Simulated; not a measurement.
# Cl8Ag2Au2, r2SCAN: a self-consistent calculation at fixed positions

Program: an electronic-structure code (development build), plane waves with its own PAW datasets. The cell is a slab in vacuum. It was generated, and needn't be a real material.

## Input

Lengths are in Å, energies in eV and positions fractional. Keys for the starting density, mixing and convergence are left out.

```yaml
crystal:
  lattice:
    - [11.249355, 0.0, 0.0]
    - [-0.274497, -6.410005, 0.0]
    - [0.0, 0.0, 12.609577]
  atoms:
    - { symbol: Cl, position: [0.200876, 0.964422, 0.25817] }
    - { symbol: Cl, position: [0.386276, 0.299097, 0.1255] }
    - { symbol: Cl, position: [0.869291, 0.845671, 0.084425] }
    - { symbol: Cl, position: [0.684285, 0.501144, 0.220693] }
    - { symbol: Cl, position: [0.965691, 0.195365, 0.254587] }
    - { symbol: Cl, position: [0.632822, 0.002626, 0.279629] }
    - { symbol: Cl, position: [0.107629, 0.595492, 0.116139] }
    - { symbol: Cl, position: [0.416506, 0.769263, 0.080919] }
    - { symbol: Ag, position: [0.765342, 0.172038, 0.105043] }
    - { symbol: Ag, position: [0.29919, 0.599162, 0.242374] }
    - { symbol: Au, position: [0.038166, 0.892875, 0.182334] }
    - { symbol: Au, position: [0.507062, 0.478544, 0.027629] }
kpoints:
  mp_grid: { grid: [2, 3, 1], shift: [0.0, 0.5, 0.0] }
magnetization:
  spin_polarized: false
scf:
  occupations: { method: fermi_dirac, width: 0.0443 }
  lower_state_search: "off"
hamiltonian:
  pseudopotentials: { kind: paw }
  xc: r2scan
basis:
  ecutwfc: 500
```

## Result

- Free energy: -50202.7617 eV per cell, -4183.5635 eV per atom (its zero depends on the PAW datasets)
- Energy extrapolated to zero smearing: -50202.7313 eV per cell
- Valence electrons: 132
- k-points at the start of the run: 4
- Spin: not polarised

Electrons near each atom are the smooth valence density's integral over a sphere (radii in Å: Cl 1.28, Ag 1.40, Au 1.40). The spheres may overlap, only waves up to 11 Å⁻¹ are summed, and the values aren't ionic charges.

| Atom | Electrons |
|---|---|
| Cl 1 | 6.43 |
| Cl 2 | 6.33 |
| Cl 3 | 6.29 |
| Cl 4 | 6.00 |
| Cl 5 | 6.19 |
| Cl 6 | 5.98 |
| Cl 7 | 6.27 |
| Cl 8 | 6.23 |
| Ag 9 | 17.80 |
| Ag 10 | 17.85 |
| Au 11 | 18.23 |
| Au 12 | 17.90 |

Long-wave Fourier components of the smooth valence density, as its integral over the cell times exp(-iG·r), in electrons:

| h k l | d, Å | Re | Im |
|---|---|---|---|
| 0 0 1 | 12.610 | 61.9 | -92.5 |
| 1 0 0 | 11.239 | -3.96 | -3.49 |
| 1 0 1 | 8.390 | -18.5 | -1.16 |
| 1 0 -1 | 8.390 | -1.25 | 16.6 |
| 0 1 0 | 6.410 | -3.98 | 7.35 |
| 0 0 2 | 6.305 | -24.6 | -57.8 |
| 0 1 1 | 5.714 | -0.28 | -6.38 |
| 0 1 -1 | 5.714 | -17.8 | 4.08 |
| 1 -1 0 | 5.673 | 7.82 | 9.50 |
| 2 0 0 | 5.620 | 1.29 | 3.76 |
| 1 0 2 | 5.499 | -15.1 | 11.7 |
| 1 0 -2 | 5.499 | -28.2 | 24.8 |
| 1 1 0 | 5.468 | 60.4 | 24.7 |
| 1 -1 1 | 5.174 | 18.5 | 1.29 |

This state isn't known to be the ground state.
